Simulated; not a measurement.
# V2F4, PBEsol +U: a self-consistent calculation at fixed positions

Program: an electronic-structure code (development build), plane waves with its own PAW datasets. The cell is a known structure type with other elements put in, at an estimated volume. It was generated, and needn't be a real material.

## Input

Lengths are in Å, energies in eV and positions fractional. Keys for the starting density, mixing and convergence are left out.

```yaml
crystal:
  lattice:
    - [4.84457761, 0.0, 0.0]
    - [0.0, 4.84457761, 0.0]
    - [0.0, 0.0, 3.18459122]
  atoms:
    - { symbol: V, position: [0.0, 0.0, 0.0], spin: 3.0 }
    - { symbol: V, position: [0.5, 0.5, 0.5], spin: -3.0 }
    - { symbol: F, position: [0.304, 0.304, 0.0] }
    - { symbol: F, position: [0.696, 0.696, 0.0] }
    - { symbol: F, position: [0.804, 0.196, 0.5] }
    - { symbol: F, position: [0.196, 0.804, 0.5] }
kpoints:
  mp_grid: { grid: [4, 4, 6], shift: [0.0, 0.0, 0.0] }
magnetization:
  spin_polarized: true
scf:
  occupations: { method: gaussian, width: 0.023 }
hamiltonian:
  pseudopotentials: { kind: paw }
  xc: pbesol
  hubbard:
    projectors: all-electron-ortho-atomic
    sites: [{ species: V, l: d, u_eff: 6.45 }]
basis:
  ecutwfc: 420
```

## Result

- Free energy: -8972.2560 eV per cell, -1495.3760 eV per atom (its zero depends on the PAW datasets)
- Energy extrapolated to zero smearing: -8972.2560 eV per cell
- Valence electrons: 54
- k-points at the start of the run: 28
- Spin: collinear
- Total spin moment of the cell: about 0.0 μB

Electrons near each atom are the smooth valence density's integral over a sphere (radii in Å: V 1.40, F 0.96). The spheres may overlap, only waves up to 11 Å⁻¹ are summed, and the values aren't ionic charges. The spin moments are the program's own, from other spheres that don't overlap.

| Atom | Electrons | Spin moment, μB |
|---|---|---|
| V 1 | 12.22 | 2.27 |
| V 2 | 12.22 | -2.27 |
| F 3 | 6.76 | -0.01 |
| F 4 | 6.76 | -0.01 |
| F 5 | 6.76 | 0.01 |
| F 6 | 6.76 | 0.01 |

Long-wave Fourier components of the smooth valence density, as its integral over the cell times exp(-iG·r), in electrons:

| h k l | d, Å | Re | Im |
|---|---|---|---|
| 1 1 0 | 3.426 | 20.6 | 0.00 |
| 1 -1 0 | 3.426 | 20.6 | 0.00 |
| 0 1 1 | 2.661 | 8.53 | 0.00 |
| 0 1 -1 | 2.661 | 8.53 | 0.00 |
| 1 0 1 | 2.661 | 8.53 | 0.00 |
| 1 0 -1 | 2.661 | 8.53 | 0.00 |
| 0 2 0 | 2.422 | -0.62 | 0.00 |
| 2 0 0 | 2.422 | -0.62 | 0.00 |
| 1 1 1 | 2.332 | -16.5 | 0.00 |
| 1 1 -1 | 2.332 | -16.5 | 0.00 |
| 1 -1 1 | 2.332 | 16.5 | 0.00 |
| 1 -1 -1 | 2.332 | 16.5 | 0.00 |
| 1 2 0 | 2.167 | 10.3 | 0.00 |
| 1 -2 0 | 2.167 | -10.3 | 0.00 |

This state isn't known to be the ground state.
